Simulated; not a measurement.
# Sb4Th2, PBE: a self-consistent calculation at fixed positions

Program: an electronic-structure code (development build), plane waves with its own PAW datasets. The cell is disordered. It was generated, and needn't be a real material.

## Input

Lengths are in Å, energies in eV and positions fractional. Keys for the starting density, mixing and convergence are left out.

```yaml
crystal:
  lattice:
    - [6.229733, 1.033443, -1.184362]
    - [0.959168, 5.833862, -1.708226]
    - [0.721303, 0.747854, 5.046493]
  atoms:
    - { symbol: Sb, position: [0.370076, 0.357413, 0.837753] }
    - { symbol: Sb, position: [0.827842, 0.408337, 0.71759] }
    - { symbol: Th, position: [0.743836, 0.043852, 0.242685] }
    - { symbol: Th, position: [0.232797, 0.895426, 0.695131] }
    - { symbol: Sb, position: [0.570221, 0.605699, 0.202196] }
    - { symbol: Sb, position: [0.118977, 0.294076, 0.260179] }
kpoints:
  mp_grid: { grid: [3, 3, 4], shift: [0.0, 0.0, 0.5] }
magnetization:
  spin_polarized: false
scf:
  occupations: { method: fermi_dirac }
  lower_state_search: "off"
hamiltonian:
  pseudopotentials: { kind: paw }
  xc: pbe
basis:
  ecutwfc: 420
```

## Result

- Free energy: -52405.4624 eV per cell, -8734.2437 eV per atom (its zero depends on the PAW datasets)
- Energy extrapolated to zero smearing: -52405.3658 eV per cell
- Valence electrons: 84
- k-points at the start of the run: 18
- Spin: not polarised

Electrons near each atom are the smooth valence density's integral over a sphere (radii in Å: Sb 1.40, Th 1.40). The spheres may overlap, only waves up to 11 Å⁻¹ are summed, and the values aren't ionic charges.

| Atom | Electrons |
|---|---|
| Sb 1 | 13.18 |
| Sb 2 | 13.12 |
| Th 3 | 8.48 |
| Th 4 | 8.48 |
| Sb 5 | 13.22 |
| Sb 6 | 13.14 |

Long-wave Fourier components of the smooth valence density, as its integral over the cell times exp(-iG·r), in electrons:

| h k l | d, Å | Re | Im |
|---|---|---|---|
| 1 0 0 | 6.006 | -4.35 | -1.26 |
| 0 1 0 | 5.717 | -17.2 | -18.4 |
| 1 1 0 | 5.153 | 1.65 | -15.5 |
| 0 0 1 | 5.119 | 4.43 | -1.98 |
| 0 1 -1 | 4.046 | -9.33 | 2.92 |
| 1 0 1 | 3.934 | -2.69 | -1.02 |
| 1 0 -1 | 3.858 | -14.0 | -2.92 |
| 1 1 -1 | 3.795 | 3.66 | 0.41 |
| 0 1 1 | 3.617 | -0.98 | -6.10 |
| 1 -1 0 | 3.558 | 11.4 | 6.09 |
| 1 1 1 | 3.488 | -4.45 | 12.1 |
| 2 1 0 | 3.160 | 0.10 | -0.23 |
| 1 -1 1 | 3.040 | 30.6 | -11.2 |
| 1 2 0 | 3.032 | 7.39 | 22.4 |

This state isn't known to be the ground state.
